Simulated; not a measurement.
# Au7Sn2Rb4, r2SCAN: a self-consistent calculation at fixed positions

Program: an electronic-structure code (development build), plane waves with its own PAW datasets. The cell is a known structure type with other elements put in, at an estimated volume, with no exact symmetry. It was generated, and needn't be a real material.

## Input

Lengths are in Å, energies in eV and positions fractional. Keys for the starting density, mixing and convergence are left out.

```yaml
crystal:
  lattice:
    - [6.85605582, -0.00281119, -0.08326419]
    - [-3.43046197, 5.87385514, 0.08669708]
    - [-3.54738818, 2.03297382, 9.69842571]
  atoms:
    - { symbol: Au, position: [0.766596, 0.184257, 0.764729] }
    - { symbol: Au, position: [0.790203, 0.821879, 0.740318] }
    - { symbol: Au, position: [0.227659, 0.260078, 0.775903] }
    - { symbol: Au, position: [0.188477, 0.749101, 0.246416] }
    - { symbol: Au, position: [0.821738, 0.817714, 0.202855] }
    - { symbol: Au, position: [0.209458, 0.200628, 0.246691] }
    - { symbol: Au, position: [0.989543, 0.98993, 0.992762] }
    - { symbol: Sn, position: [0.462069, 0.573093, 0.334177] }
    - { symbol: Sn, position: [0.551606, 0.442427, 0.629552] }
    - { symbol: Rb, position: [0.202035, 0.861232, 0.53925] }
    - { symbol: Rb, position: [0.858746, 0.196937, 0.429597] }
    - { symbol: Rb, position: [0.277184, 0.623845, 0.951158] }
    - { symbol: Rb, position: [0.661873, 0.325842, 0.06441] }
kpoints:
  mp_grid: { grid: [3, 3, 2], shift: [0.0, 0.0, 0.0] }
magnetization:
  spin_polarized: false
scf:
  occupations: { method: fermi_dirac }
  lower_state_search: "off"
hamiltonian:
  pseudopotentials: { kind: paw }
  xc: r2scan
basis:
  ecutwfc: 500
```

## Result

- Free energy: -117337.7496 eV per cell, -9025.9807 eV per atom (its zero depends on the PAW datasets)
- Energy extrapolated to zero smearing: -117337.6999 eV per cell
- Valence electrons: 197
- k-points at the start of the run: 10
- Spin: not polarised

Electrons near each atom are the smooth valence density's integral over a sphere (radii in Å: Au 1.40, Sn 1.40, Rb 1.40). The spheres may overlap, only waves up to 11 Å⁻¹ are summed, and the values aren't ionic charges.

| Atom | Electrons |
|---|---|
| Au 1 | 17.94 |
| Au 2 | 17.87 |
| Au 3 | 17.85 |
| Au 4 | 17.98 |
| Au 5 | 18.03 |
| Au 6 | 17.96 |
| Au 7 | 17.95 |
| Sn 8 | 12.48 |
| Sn 9 | 12.36 |
| Rb 10 | 7.47 |
| Rb 11 | 7.46 |
| Rb 12 | 7.46 |
| Rb 13 | 7.46 |

Long-wave Fourier components of the smooth valence density, as its integral over the cell times exp(-iG·r), in electrons:

| h k l | d, Å | Re | Im |
|---|---|---|---|
| 0 0 1 | 9.639 | 11.9 | -2.72 |
| 1 -1 -1 | 5.834 | 21.0 | 1.13 |
| 1 0 0 | 5.783 | 21.2 | -0.49 |
| 0 1 0 | 5.737 | 18.0 | -1.34 |
| 1 0 -1 | 5.503 | 51.9 | 8.78 |
| 0 1 1 | 5.470 | 48.3 | 3.47 |
| 1 -1 0 | 5.425 | 54.8 | 7.18 |
| 0 0 2 | 4.819 | -61.5 | -3.12 |
| 1 -1 -2 | 4.647 | -0.58 | -1.87 |
| 1 0 1 | 4.550 | -7.52 | -4.67 |
| 0 1 -1 | 4.524 | -12.5 | -2.38 |
| 1 0 -2 | 4.164 | -16.6 | -1.67 |
| 0 1 2 | 4.152 | 7.25 | -0.09 |
| 1 -1 1 | 4.079 | 0.41 | 3.25 |

This state isn't known to be the ground state.
